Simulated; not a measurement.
# V7C4, r2SCAN +U: a self-consistent calculation at fixed positions

Program: an electronic-structure code (development build), plane waves with its own PAW datasets. The cell is a crystal's, with a point defect. It was generated, and needn't be a real material.

## Input

Lengths are in Å, energies in eV and positions fractional. Keys for the starting density, mixing and convergence are left out.

```yaml
crystal:
  lattice:
    - [4.484972, 0.01845, 0.064827]
    - [0.023205, 5.885437, 0.184885]
    - [0.071342, 0.161774, 5.069175]
  atoms:
    - { symbol: V, position: [0.260753, 0.13371, 0.076342] }
    - { symbol: V, position: [0.252709, 0.372073, 0.580302] }
    - { symbol: V, position: [0.753037, 0.146361, 0.424041] }
    - { symbol: V, position: [0.757945, 0.878085, 0.917525] }
    - { symbol: V, position: [0.747865, 0.621508, 0.436298] }
    - { symbol: V, position: [0.251492, 0.633, 0.083448] }
    - { symbol: V, position: [0.23693, 0.842655, 0.583706] }
    - { symbol: C, position: [0.996381, 0.375442, 0.254612] }
    - { symbol: C, position: [0.492807, 0.122588, 0.752149] }
    - { symbol: C, position: [0.018405, 0.626472, 0.760834] }
    - { symbol: C, position: [0.505168, 0.873218, 0.250839] }
kpoints:
  mp_grid: { grid: [4, 3, 4], shift: [0.0, 0.5, 0.0] }
magnetization:
  spin_polarized: false
scf:
  occupations: { method: fermi_dirac }
  lower_state_search: "off"
hamiltonian:
  pseudopotentials: { kind: paw }
  xc: r2scan
  hubbard:
    projectors: atomic
    sites: [{ species: V, l: d, u: 5.68, j: 0.79 }]
basis:
  ecutwfc: 500
```

## Result

- Free energy: -21387.8140 eV per cell, -1944.3467 eV per atom (its zero depends on the PAW datasets)
- Energy extrapolated to zero smearing: -21387.7233 eV per cell
- Valence electrons: 107
- k-points at the start of the run: 26
- Spin: not polarised

Electrons near each atom are the smooth valence density's integral over a sphere (radii in Å: V 1.40, C 1.06). The spheres may overlap, only waves up to 11 Å⁻¹ are summed, and the values aren't ionic charges.

| Atom | Electrons |
|---|---|
| V 1 | 12.65 |
| V 2 | 12.71 |
| V 3 | 12.73 |
| V 4 | 12.66 |
| V 5 | 12.62 |
| V 6 | 12.67 |
| V 7 | 12.94 |
| C 8 | 4.07 |
| C 9 | 4.06 |
| C 10 | 4.21 |
| C 11 | 4.12 |

Eigenvalues of the Hubbard occupation matrices (for one spin):

- V 1 3d: 0.15 0.24 0.52 0.65 0.79
- V 2 3d: 0.15 0.35 0.48 0.62 0.79
- V 3 3d: 0.21 0.31 0.53 0.67 0.71
- V 4 3d: 0.14 0.25 0.54 0.63 0.80
- V 5 3d: 0.17 0.30 0.47 0.66 0.78
- V 6 3d: 0.17 0.23 0.47 0.63 0.84
- V 7 3d: 0.23 0.34 0.47 0.69 0.74

Long-wave Fourier components of the smooth valence density, as the integral over the cell of the density times exp(-iG·r), in electrons:

| h k l | d, Å | Re | Im |
|---|---|---|---|
| 0 1 0 | 5.876 | 5.22 | 8.03 |
| 0 0 1 | 5.060 | -10.0 | -3.57 |
| 1 0 0 | 4.484 | 0.48 | -10.7 |
| 0 1 1 | 3.960 | 3.93 | 8.96 |
| 0 1 -1 | 3.720 | 13.1 | 2.28 |
| 1 1 0 | 3.576 | -11.5 | 8.45 |
| 1 -1 0 | 3.553 | -2.99 | 5.85 |
| 1 0 1 | 3.404 | 3.28 | -7.86 |
| 1 0 -1 | 3.310 | -4.60 | -9.19 |
| 1 1 1 | 3.008 | -17.8 | 2.72 |
| 0 2 0 | 2.938 | -6.91 | -8.37 |
| 1 -1 -1 | 2.930 | 1.84 | 0.99 |
| 1 -1 1 | 2.886 | 9.18 | 7.99 |
| 1 1 -1 | 2.840 | 3.15 | 7.78 |

This state isn't known to be the ground state.
